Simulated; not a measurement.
# O3AlLa, r2SCAN with spin-orbit coupling: a self-consistent calculation at fixed positions

Program: an electronic-structure code (development build), plane waves with its own PAW datasets. The cell is strained, with displaced atoms. It was generated, and needn't be a real material.

## Input

Lengths are in Å, energies in eV and positions fractional. Keys for the starting density, mixing and convergence are left out.

```yaml
crystal:
  lattice:
    - [3.785034, 0.026284, -0.019393]
    - [0.026284, 3.87715, -0.031122]
    - [-0.019393, -0.031122, 3.823346]
  atoms:
    - { symbol: O, position: [0.4849, 0.977941, 0.994259] }
    - { symbol: O, position: [0.003704, 0.500941, 0.978062] }
    - { symbol: O, position: [0.012956, 0.013838, 0.498687] }
    - { symbol: Al, position: [0.028102, 0.002697, 0.993445] }
    - { symbol: La, position: [0.492704, 0.52328, 0.525731] }
kpoints:
  mp_grid: { grid: [5, 5, 5], shift: [0.0, 0.5, 0.0] }
magnetization:
  noncollinear: true
  spin_orbit: true
scf:
  occupations: { method: methfessel_paxton, width: 0.0412 }
hamiltonian:
  pseudopotentials: { kind: paw_fr }
  xc: r2scan
basis:
  ecutwfc: 500
```

## Result

- Free energy: -8506.4966 eV per cell, -1701.2993 eV per atom (its zero depends on the PAW datasets)
- Energy extrapolated to zero smearing: -8506.4966 eV per cell
- Valence electrons: 32
- k-points at the start of the run: 63
- Spin: spinor wavefunctions, with every site's spin moment under 0.01 μB

Electrons near each atom are the smooth valence density's integral over a sphere (radii in Å: O 0.95, Al 1.40, La 1.40). The spheres may overlap, only waves up to 11 Å⁻¹ are summed, and the values aren't ionic charges.

| Atom | Electrons |
|---|---|
| O 1 | 5.86 |
| O 2 | 5.82 |
| O 3 | 5.82 |
| Al 4 | 4.00 |
| La 5 | 8.14 |

Long-wave Fourier components of the smooth valence density, as the integral over the cell of the density times exp(-iG·r), in electrons:

| h k l | d, Å | Re | Im |
|---|---|---|---|
| 0 1 0 | 3.877 | 0.48 | 1.12 |
| 0 0 1 | 3.823 | 0.53 | 1.81 |
| 1 0 0 | 3.785 | 0.52 | -1.48 |
| 0 1 -1 | 2.744 | -0.58 | 1.51 |
| 1 1 0 | 2.727 | -0.64 | -2.02 |
| 1 0 -1 | 2.703 | -0.83 | 0.04 |
| 0 1 1 | 2.700 | -0.86 | -0.47 |
| 1 -1 0 | 2.690 | -0.80 | 0.84 |
| 1 0 1 | 2.676 | -0.77 | -0.20 |
| 1 1 -1 | 2.240 | -12.6 | 0.35 |
| 1 -1 1 | 2.204 | -12.5 | -0.53 |
| 1 1 1 | 2.201 | -12.2 | -0.28 |
| 1 -1 -1 | 2.196 | -12.3 | 0.12 |
| 0 2 0 | 1.938 | 9.72 | -0.07 |

This state isn't known to be the ground state.
